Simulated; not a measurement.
# TmScLi2, PBE +U: a self-consistent calculation at fixed positions

Program: an electronic-structure code (development build), plane waves with its own PAW datasets. The cell is a known structure type with other elements put in, then strained and with its atoms displaced. It was generated, and needn't be a real material.

## Input

Lengths are in Å, energies in eV and positions fractional. Keys for the starting density, mixing and convergence are left out.

```yaml
crystal:
  lattice:
    - [1.830954, 3.266003, -0.040453]
    - [-1.714411, 3.198717, -0.051504]
    - [-0.019383, -2.248413, 6.549064]
  atoms:
    - { symbol: Tm, position: [0.945332, 0.017785, 0.003303] }
    - { symbol: Sc, position: [0.500659, 0.477676, 0.514879] }
    - { symbol: Li, position: [0.221756, 0.285291, 0.717493] }
    - { symbol: Li, position: [0.746654, 0.77133, 0.266832] }
kpoints:
  mp_grid: { grid: [6, 6, 3], shift: [0.5, 0.5, 0.5] }
magnetization:
  spin_polarized: false
scf:
  occupations: { method: fermi_dirac }
hamiltonian:
  pseudopotentials: { kind: paw }
  xc: pbe
  hubbard:
    projectors: all-electron-ortho-atomic
    sites: [{ species: Tm, l: f, u: 3.63, j: 0.84 }]
basis:
  ecutwfc: 420
```

## Result

- Free energy: -15452.2408 eV per cell, -3863.0602 eV per atom (its zero depends on the PAW datasets)
- Energy extrapolated to zero smearing: -15452.0712 eV per cell
- Valence electrons: 40
- k-points at the start of the run: 54
- Spin: not polarised

Electrons near each atom are the smooth valence density's integral over a sphere (radii in Å: Tm 1.40, Sc 1.40, Li 1.40). The spheres may overlap, only waves up to 11 Å⁻¹ are summed, and the values aren't ionic charges.

| Atom | Electrons |
|---|---|
| Tm 1 | 21.01 |
| Sc 2 | 9.52 |
| Li 3 | 3.07 |
| Li 4 | 3.00 |

Eigenvalues of the Hubbard occupation matrices (for one spin):

- Tm 1 4f: 0.70 0.87 0.94 0.95 0.99 0.99 0.99

Long-wave Fourier components of the smooth valence density, as its integral over the cell times exp(-iG·r), in electrons:

| h k l | d, Å | Re | Im |
|---|---|---|---|
| 0 0 1 | 6.516 | 10.5 | 0.42 |
| 0 0 2 | 3.258 | 19.4 | -2.28 |
| 1 1 -1 | 3.201 | 9.89 | 2.53 |
| 1 0 0 | 3.112 | 9.06 | 5.47 |
| 1 1 0 | 3.041 | 18.1 | 4.79 |
| 0 1 0 | 3.013 | 9.43 | -2.60 |
| 1 0 -1 | 3.011 | 17.5 | 6.03 |
| 0 1 -1 | 2.936 | 18.2 | 0.76 |
| 1 1 -2 | 2.731 | 23.0 | 5.27 |
| 1 0 1 | 2.642 | 22.5 | 4.57 |
| 0 1 1 | 2.571 | 22.8 | -2.06 |
| 1 0 -2 | 2.466 | 8.59 | 4.32 |
| 1 1 1 | 2.456 | 9.09 | 2.69 |
| 0 1 -2 | 2.433 | 10.0 | -2.93 |

This state isn't known to be the ground state.
